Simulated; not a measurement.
# Ca2C2O6, BLYP: a self-consistent calculation at fixed positions

Program: an electronic-structure code (development build), plane waves with its own PAW datasets. The cell matches entry 9000968 of the Crystallography Open Database, at 0.995 times its volume per atom.

## Input

Lengths are in Å, energies in eV and positions fractional. Keys for the starting density, mixing and convergence are left out.

```yaml
crystal:
  lattice:
    - [2.48484469, 1.43462094, 5.77501267]
    - [-2.48484469, 1.43462094, 5.77501267]
    - [0.0, -2.86925186, 5.77501267]
  atoms:
    - { symbol: Ca, position: [0.0, 0.0, 0.0] }
    - { symbol: Ca, position: [0.5, 0.5, 0.5] }
    - { symbol: C, position: [0.25, 0.25, 0.25] }
    - { symbol: C, position: [0.75, 0.75, 0.75] }
    - { symbol: O, position: [0.5047, 0.9953, 0.25] }
    - { symbol: O, position: [0.25, 0.5047, 0.9953] }
    - { symbol: O, position: [0.9953, 0.25, 0.5047] }
    - { symbol: O, position: [0.4953, 0.0047, 0.75] }
    - { symbol: O, position: [0.75, 0.4953, 0.0047] }
    - { symbol: O, position: [0.0047, 0.75, 0.4953] }
kpoints:
  mp_grid: { grid: [4, 4, 4], shift: [0.0, 0.0, 0.0] }
magnetization:
  spin_polarized: false
scf:
  occupations: { method: fermi_dirac }
  lower_state_search: "off"
hamiltonian:
  pseudopotentials: { kind: paw }
  xc: blyp
basis:
  ecutwfc: 420
```

## Result

- Free energy: -7573.2337 eV per cell, -757.3234 eV per atom (its zero depends on the PAW datasets)
- Energy extrapolated to zero smearing: -7573.2337 eV per cell
- Valence electrons: 64
- k-points at the start of the run: 13
- Spin: not polarised

Electrons near each atom are the smooth valence density's integral over a sphere (radii in Å: Ca 1.40, C 1.06, O 0.95). The spheres may overlap, only waves up to 11 Å⁻¹ are summed, and the values aren't ionic charges.

| Atom | Electrons |
|---|---|
| Ca 1 | 8.52 |
| Ca 2 | 8.52 |
| C 3 | 6.21 |
| C 4 | 6.21 |
| O 5 | 6.02 |
| O 6 | 6.02 |
| O 7 | 6.02 |
| O 8 | 6.02 |
| O 9 | 6.02 |
| O 10 | 6.02 |

Long-wave Fourier components of the smooth valence density, as its integral over the cell times exp(-iG·r), in electrons:

| h k l | d, Å | Re | Im |
|---|---|---|---|
| 0 1 1 | 3.854 | -1.13 | 0.00 |
| 1 1 0 | 3.854 | -1.13 | 0.00 |
| 1 0 1 | 3.854 | -1.13 | 0.00 |
| 1 2 1 | 3.053 | 24.0 | 0.00 |
| 1 1 2 | 3.053 | 24.0 | 0.00 |
| 2 1 1 | 3.053 | 24.0 | 0.00 |
| 2 2 2 | 2.888 | -19.6 | 0.00 |
| 0 1 -1 | 2.485 | 4.25 | 0.00 |
| 1 0 -1 | 2.485 | 4.25 | 0.00 |
| 1 -1 0 | 2.485 | 4.25 | 0.00 |
| 0 2 1 | 2.283 | 14.9 | 0.00 |
| 1 2 0 | 2.283 | -14.9 | 0.00 |
| 0 1 2 | 2.283 | -14.9 | 0.00 |
| 2 1 0 | 2.283 | 14.9 | 0.00 |

This state isn't known to be the ground state.
